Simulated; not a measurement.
# O8Na4Ti4, PBE +U: a self-consistent calculation at fixed positions

Program: an electronic-structure code (development build), plane waves with its own PAW datasets. The cell is a known structure type with other elements put in, at an estimated volume. It was generated, and needn't be a real material.

## Input

Lengths are in Å, energies in eV and positions fractional. Keys for the starting density, mixing and convergence are left out.

```yaml
crystal:
  lattice:
    - [4.85216302, 0.0, 0.0]
    - [0.0, 2.90112577, 0.0]
    - [0.0, 0.0, 12.8373769]
  atoms:
    - { symbol: O, position: [0.25, 0.75, 0.4375] }
    - { symbol: O, position: [0.25, 0.75, 0.9375] }
    - { symbol: O, position: [0.75, 0.25, 0.0625] }
    - { symbol: O, position: [0.75, 0.25, 0.5625] }
    - { symbol: Na, position: [0.25, 0.25, 0.0625] }
    - { symbol: Na, position: [0.25, 0.25, 0.5625] }
    - { symbol: Na, position: [0.75, 0.75, 0.4375] }
    - { symbol: Na, position: [0.75, 0.75, 0.9375] }
    - { symbol: Ti, position: [0.25, 0.25, 0.3125] }
    - { symbol: Ti, position: [0.25, 0.25, 0.8125] }
    - { symbol: Ti, position: [0.75, 0.75, 0.1875] }
    - { symbol: Ti, position: [0.75, 0.75, 0.6875] }
    - { symbol: O, position: [0.25, 0.75, 0.1875] }
    - { symbol: O, position: [0.25, 0.75, 0.6875] }
    - { symbol: O, position: [0.75, 0.25, 0.3125] }
    - { symbol: O, position: [0.75, 0.25, 0.8125] }
kpoints:
  mp_grid: { grid: [4, 6, 2], shift: [0.5, 0.5, 0.5] }
magnetization:
  spin_polarized: true
scf:
  occupations: { method: fermi_dirac }
hamiltonian:
  pseudopotentials: { kind: paw }
  xc: pbe
  hubbard:
    projectors: all-electron-ortho-atomic
    sites: [{ species: Ti, l: d, u: 6.18, j: 0.84 }]
basis:
  ecutwfc: 420
```

## Result

- Free energy: -20483.8633 eV per cell, -1280.2415 eV per atom (its zero depends on the PAW datasets)
- Energy extrapolated to zero smearing: -20483.8633 eV per cell
- Valence electrons: 132
- k-points at the start of the run: 24 (the crystal's symmetry wasn't imposed)
- Spin: collinear
- Total spin moment of the cell: about 0.0 μB

Electrons near each atom are the smooth valence density's integral over a sphere (radii in Å: O 0.95, Na 1.40, Ti 1.40). The spheres may overlap, only waves up to 11 Å⁻¹ are summed, and the values aren't ionic charges. The spin moments are the program's own, from other spheres that don't overlap.

| Atom | Electrons | Spin moment, μB |
|---|---|---|
| O 1 | 5.66 | -0.01 |
| O 2 | 5.66 | 0.01 |
| O 3 | 5.66 | 0.01 |
| O 4 | 5.66 | -0.01 |
| Na 5 | 8.84 | 0.00 |
| Na 6 | 8.84 | 0.00 |
| Na 7 | 8.84 | 0.00 |
| Na 8 | 8.84 | 0.00 |
| Ti 9 | 10.80 | 0.75 |
| Ti 10 | 10.80 | -0.75 |
| Ti 11 | 10.80 | -0.75 |
| Ti 12 | 10.80 | 0.75 |
| O 13 | 5.70 | -0.01 |
| O 14 | 5.70 | 0.01 |
| O 15 | 5.70 | 0.01 |
| O 16 | 5.70 | -0.01 |

Long-wave Fourier components of the smooth valence density, as its integral over the cell times exp(-iG·r), in electrons:

| h k l | d, Å | Re | Im |
|---|---|---|---|
| 0 0 2 | 6.419 | -5.63 | 0.00 |
| 1 0 2 | 3.871 | 3.31 | 0.00 |
| 1 0 -2 | 3.871 | -3.31 | 0.00 |
| 0 0 4 | 3.209 | -0.03 | 0.00 |
| 1 0 4 | 2.677 | -18.3 | 0.00 |
| 1 0 -4 | 2.677 | 18.3 | 0.00 |
| 1 1 0 | 2.490 | -17.5 | 0.00 |
| 1 -1 0 | 2.490 | 17.5 | 0.00 |
| 2 0 0 | 2.426 | -78.8 | 0.00 |
| 1 1 2 | 2.321 | -0.64 | 0.00 |
| 1 1 -2 | 2.321 | -0.64 | 0.00 |
| 1 -1 2 | 2.321 | 0.64 | 0.00 |
| 1 -1 -2 | 2.321 | 0.64 | 0.00 |
| 2 0 2 | 2.269 | -0.36 | 0.00 |

This state isn't known to be the ground state.
